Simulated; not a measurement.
# Os4As8, r2SCAN: a self-consistent calculation at fixed positions

Program: an electronic-structure code (development build), plane waves with its own PAW datasets. The cell is strained, with displaced atoms. It was generated, and needn't be a real material.

## Input

Lengths are in Å, energies in eV and positions fractional. Keys for the starting density, mixing and convergence are left out.

```yaml
crystal:
  lattice:
    - [5.506033, -0.020188, 0.004165]
    - [-0.020773, 6.27209, 3.023114]
    - [0.004637, -0.027652, 6.103043]
  atoms:
    - { symbol: Os, position: [0.992868, 0.96838, 0.004481] }
    - { symbol: Os, position: [0.968787, 0.007504, 0.509297] }
    - { symbol: Os, position: [0.50444, 0.527781, 0.948506] }
    - { symbol: Os, position: [0.491692, 0.515442, 0.479794] }
    - { symbol: As, position: [0.170727, 0.37742, 0.319952] }
    - { symbol: As, position: [0.139899, 0.343939, 0.824475] }
    - { symbol: As, position: [0.810172, 0.605749, 0.165249] }
    - { symbol: As, position: [0.837927, 0.66898, 0.717128] }
    - { symbol: As, position: [0.662866, 0.118129, 0.18759] }
    - { symbol: As, position: [0.664235, 0.125123, 0.680409] }
    - { symbol: As, position: [0.328524, 0.851669, 0.320962] }
    - { symbol: As, position: [0.335718, 0.858744, 0.831929] }
kpoints:
  mp_grid: { grid: [3, 3, 3], shift: [0.5, 0.5, 0.0] }
magnetization:
  spin_polarized: false
scf:
  occupations: { method: fermi_dirac }
  lower_state_search: "off"
hamiltonian:
  pseudopotentials: { kind: paw }
  xc: r2scan
basis:
  ecutwfc: 500
```

## Result

- Free energy: -84507.0657 eV per cell, -7042.2555 eV per atom (its zero depends on the PAW datasets)
- Energy extrapolated to zero smearing: -84507.0530 eV per cell
- Valence electrons: 184
- k-points at the start of the run: 14
- Spin: not polarised

Electrons near each atom are the smooth valence density's integral over a sphere (radii in Å: Os 1.40, As 1.40). The spheres may overlap, only waves up to 11 Å⁻¹ are summed, and the values aren't ionic charges.

| Atom | Electrons |
|---|---|
| Os 1 | 15.04 |
| Os 2 | 15.21 |
| Os 3 | 15.24 |
| Os 4 | 15.02 |
| As 5 | 14.25 |
| As 6 | 14.08 |
| As 7 | 14.57 |
| As 8 | 14.63 |
| As 9 | 14.22 |
| As 10 | 14.42 |
| As 11 | 14.35 |
| As 12 | 14.46 |

Long-wave Fourier components of the smooth valence density, as the integral over the cell of the density times exp(-iG·r), in electrons:

| h k l | d, Å | Re | Im |
|---|---|---|---|
| 0 1 0 | 6.286 | 1.62 | 8.01 |
| 0 0 1 | 5.510 | 3.93 | 3.68 |
| 1 0 0 | 5.506 | -0.40 | 4.30 |
| 0 1 1 | 5.471 | -4.55 | 8.04 |
| 1 -1 0 | 4.157 | 15.6 | 8.37 |
| 1 1 0 | 4.127 | 15.2 | -0.20 |
| 1 0 1 | 3.904 | -0.05 | 3.91 |
| 1 0 -1 | 3.886 | 4.54 | 0.05 |
| 1 -1 -1 | 3.884 | -0.11 | -13.7 |
| 1 1 1 | 3.877 | -4.93 | -7.90 |
| 0 1 -1 | 3.469 | 0.02 | 2.76 |
| 0 2 1 | 3.440 | 1.32 | -8.34 |
| 0 2 0 | 3.143 | 25.6 | -2.02 |
| 0 1 2 | 3.051 | -1.84 | -9.08 |

This state isn't known to be the ground state.
